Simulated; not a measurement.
# Re2Li4Zn6, PBEsol: a self-consistent calculation at fixed positions

Program: an electronic-structure code (development build), plane waves with its own PAW datasets. The cell is a known structure type with other elements put in, at an estimated volume. It was generated, and needn't be a real material.

## Input

Lengths are in Å, energies in eV and positions fractional. Keys for the starting density, mixing and convergence are left out.

```yaml
crystal:
  lattice:
    - [5.40224537, 0.0, 0.0]
    - [-2.70112269, 4.67848301, 0.0]
    - [-2.70112269, 1.55949072, 5.35685231]
  atoms:
    - { symbol: Re, position: [0.0, 0.0, 0.0] }
    - { symbol: Re, position: [0.5, 0.5, 0.5] }
    - { symbol: Li, position: [0.312, 0.688, 0.936] }
    - { symbol: Li, position: [0.812, 0.188, 0.436] }
    - { symbol: Li, position: [0.169, 0.831, 0.507] }
    - { symbol: Li, position: [0.669, 0.331, 0.007] }
    - { symbol: Zn, position: [0.8971, 0.7369, 0.7653] }
    - { symbol: Zn, position: [0.2631, 0.3949, 0.7653] }
    - { symbol: Zn, position: [0.6051, 0.1029, 0.7653] }
    - { symbol: Zn, position: [0.7631, 0.6029, 0.2653] }
    - { symbol: Zn, position: [0.1051, 0.2369, 0.2653] }
    - { symbol: Zn, position: [0.3971, 0.8949, 0.2653] }
kpoints:
  mp_grid: { grid: [4, 4, 4], shift: [0.0, 0.0, 0.0] }
magnetization:
  spin_polarized: false
scf:
  occupations: { method: cold, width: 0.0101 }
  lower_state_search: "off"
hamiltonian:
  pseudopotentials: { kind: paw }
  xc: pbesol
basis:
  ecutwfc: 420
```

## Result

- Free energy: -41956.4128 eV per cell, -3496.3677 eV per atom (its zero depends on the PAW datasets)
- Energy extrapolated to zero smearing: -41956.4128 eV per cell
- Valence electrons: 114
- k-points at the start of the run: 13
- Spin: not polarised

Electrons near each atom are the smooth valence density's integral over a sphere (radii in Å: Re 1.40, Li 1.40, Zn 1.40). The spheres may overlap, only waves up to 11 Å⁻¹ are summed, and the values aren't ionic charges.

| Atom | Electrons |
|---|---|
| Re 1 | 14.70 |
| Re 2 | 14.70 |
| Li 3 | 3.77 |
| Li 4 | 3.77 |
| Li 5 | 3.92 |
| Li 6 | 3.92 |
| Zn 7 | 12.30 |
| Zn 8 | 12.30 |
| Zn 9 | 12.30 |
| Zn 10 | 12.30 |
| Zn 11 | 12.30 |
| Zn 12 | 12.30 |

Long-wave Fourier components of the smooth valence density, as its integral over the cell times exp(-iG·r), in electrons:

| h k l | d, Å | Re | Im |
|---|---|---|---|
| 1 0 -1 | 4.043 | 20.1 | 2.54 |
| 1 -1 0 | 4.043 | 20.1 | -2.54 |
| 0 1 1 | 4.043 | 20.1 | -2.54 |
| 1 0 1 | 3.048 | 11.4 | -1.33 |
| 1 -1 -2 | 3.048 | 11.4 | 1.33 |
| 0 1 -1 | 3.048 | 11.4 | 1.33 |
| 1 1 0 | 2.701 | -1.57 | 0.00 |
| 2 -1 -1 | 2.701 | -1.57 | 0.00 |
| 1 -2 -1 | 2.701 | -1.57 | 0.00 |
| 0 0 2 | 2.678 | -25.8 | 11.3 |
| 1 1 -1 | 2.412 | 37.1 | 3.63 |
| 2 -1 -2 | 2.412 | -37.1 | -3.63 |
| 1 1 1 | 2.412 | -37.1 | 3.63 |
| 1 -2 0 | 2.412 | -37.1 | 3.63 |

This state isn't known to be the ground state.
